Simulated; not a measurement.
# NiCl2, ωPBEh: a self-consistent calculation at fixed positions

Program: an electronic-structure code (development build), plane waves with its own PAW datasets. The cell matches entry 5910127 of the Crystallography Open Database, at 1.022 times its volume per atom.

## Input

Lengths are in Å, energies in eV and positions fractional. Keys for the starting density, mixing and convergence are left out.

```yaml
crystal:
  lattice:
    - [6.17527276, 0.0, 0.0]
    - [5.14351866, 3.41734356, 0.0]
    - [5.15778324, 1.55722649, 3.01766339]
  atoms:
    - { symbol: Ni, position: [0.0, 0.0, 0.0], spin: 2.0 }
    - { symbol: Cl, position: [0.25, 0.25, 0.25] }
    - { symbol: Cl, position: [0.75, 0.75, 0.75] }
kpoints:
  mp_grid: { grid: [4, 4, 4], shift: [0, 0, 0] }
magnetization:
  spin_polarized: true
scf:
  occupations: { method: gaussian, width: 0.0127 }
hamiltonian:
  pseudopotentials: { kind: paw }
  xc: wpbeh
basis:
  ecutwfc: 420
```

## Result

The hybrid ran on the mesh above. Its free energy and density were then corrected to a 6×6×6 mesh, by adding the change that a PBE run showed between the two meshes.

- Free energy: -8003.2611 eV per cell, -2667.7537 eV per atom (its zero depends on the PAW datasets)
- Valence electrons: 32
- k-points at the start of the run: 24
- Spin: collinear
- Total spin moment of the cell: about 2.0 μB

Electrons near each atom are the smooth valence density's integral over a sphere (radii in Å: Ni 1.38, Cl 1.28). The spheres may overlap, only waves up to 11 Å⁻¹ are summed, and the values aren't ionic charges. The spin moments are the program's own, from other spheres that don't overlap.

| Atom | Electrons | Spin moment, μB |
|---|---|---|
| Ni 1 | 16.95 | 1.72 |
| Cl 2 | 6.22 | 0.13 |
| Cl 3 | 6.22 | 0.13 |

Long-wave Fourier components of the smooth valence density, as the integral over the cell of the density times exp(-iG·r), in electrons:

| h k l | d, Å | Re | Im |
|---|---|---|---|
| 1 1 1 | 5.825 | 16.3 | 0.00 |
| 0 1 0 | 3.037 | 13.5 | 0.00 |
| 1 0 0 | 3.037 | 13.5 | 0.00 |
| 0 0 1 | 3.018 | 13.4 | 0.00 |
| 2 2 2 | 2.912 | 6.55 | 0.00 |
| 0 1 1 | 2.909 | 6.51 | 0.00 |
| 1 0 1 | 2.909 | 6.51 | 0.00 |
| 1 1 0 | 2.889 | 6.55 | 0.00 |
| 1 2 1 | 2.519 | 17.4 | 0.00 |
| 2 1 1 | 2.519 | 17.4 | 0.00 |
| 1 1 2 | 2.510 | 17.4 | 0.00 |
| 1 2 2 | 2.313 | 11.5 | 0.00 |
| 2 1 2 | 2.313 | 11.5 | 0.00 |
| 2 2 1 | 2.301 | 11.5 | 0.00 |

This state isn't known to be the ground state. The atoms' spin moments are those before the correction to the finer mesh.
